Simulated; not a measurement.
# TlCs2Cl6Bi, PBE: a self-consistent calculation at fixed positions

Program: an electronic-structure code (development build), plane waves with its own PAW datasets. The cell is a known structure type with other elements put in, at an estimated volume. It was generated, and needn't be a real material.

## Input

Lengths are in Å, energies in eV and positions fractional. Keys for the starting density, mixing and convergence are left out.

```yaml
crystal:
  lattice:
    - [0.0, 5.462106, 5.462106]
    - [5.462106, 0.0, 5.462106]
    - [5.462106, 5.462106, 0.0]
  atoms:
    - { symbol: Tl, position: [0.5, 0.5, 0.5] }
    - { symbol: Cs, position: [0.25, 0.25, 0.25] }
    - { symbol: Cs, position: [0.75, 0.75, 0.75] }
    - { symbol: Cl, position: [0.77, 0.23, 0.23] }
    - { symbol: Cl, position: [0.23, 0.77, 0.23] }
    - { symbol: Cl, position: [0.23, 0.77, 0.77] }
    - { symbol: Cl, position: [0.77, 0.23, 0.77] }
    - { symbol: Cl, position: [0.23, 0.23, 0.77] }
    - { symbol: Cl, position: [0.77, 0.77, 0.23] }
    - { symbol: Bi, position: [0.0, 0.0, 0.0] }
kpoints:
  mp_grid: { grid: [3, 3, 3], shift: [0.0, 0.0, 0.0] }
magnetization:
  spin_polarized: false
scf:
  occupations: { method: fermi_dirac }
  lower_state_search: "off"
hamiltonian:
  pseudopotentials: { kind: paw }
  xc: pbe
total_charge: 1
basis:
  ecutwfc: 420
```

## Result

- Free energy: -41676.7415 eV per cell, -4167.6741 eV per atom (its zero depends on the PAW datasets)
- Energy extrapolated to zero smearing: -41676.7039 eV per cell
- Valence electrons: 87
- k-points at the start of the run: 4
- Spin: not polarised

Electrons near each atom are the smooth valence density's integral over a sphere (radii in Å: Tl 1.40, Cs 1.40, Cl 1.28, Bi 1.40). The spheres may overlap, only waves up to 11 Å⁻¹ are summed, and the values aren't ionic charges.

| Atom | Electrons |
|---|---|
| Tl 1 | 11.10 |
| Cs 2 | 6.65 |
| Cs 3 | 6.65 |
| Cl 4 | 6.21 |
| Cl 5 | 6.21 |
| Cl 6 | 6.21 |
| Cl 7 | 6.21 |
| Cl 8 | 6.21 |
| Cl 9 | 6.21 |
| Bi 10 | 12.81 |

Long-wave Fourier components of the smooth valence density, as its integral over the cell times exp(-iG·r), in electrons:

| h k l | d, Å | Re | Im |
|---|---|---|---|
| 0 0 1 | 6.307 | 6.10 | 0.00 |
| 0 1 0 | 6.307 | 6.10 | 0.00 |
| 1 0 0 | 6.307 | 6.10 | 0.00 |
| 1 1 1 | 6.307 | 6.10 | 0.00 |
| 0 1 1 | 5.462 | 21.6 | 0.00 |
| 1 0 1 | 5.462 | 21.6 | 0.00 |
| 1 1 0 | 5.462 | 21.6 | 0.00 |
| 0 1 -1 | 3.862 | 18.4 | 0.00 |
| 1 0 -1 | 3.862 | 18.4 | 0.00 |
| 1 1 2 | 3.862 | 18.4 | 0.00 |
| 1 2 1 | 3.862 | 18.4 | 0.00 |
| 1 -1 0 | 3.862 | 18.4 | 0.00 |
| 2 1 1 | 3.862 | 18.4 | 0.00 |
| 0 0 2 | 3.154 | -12.9 | 0.00 |

This state isn't known to be the ground state.
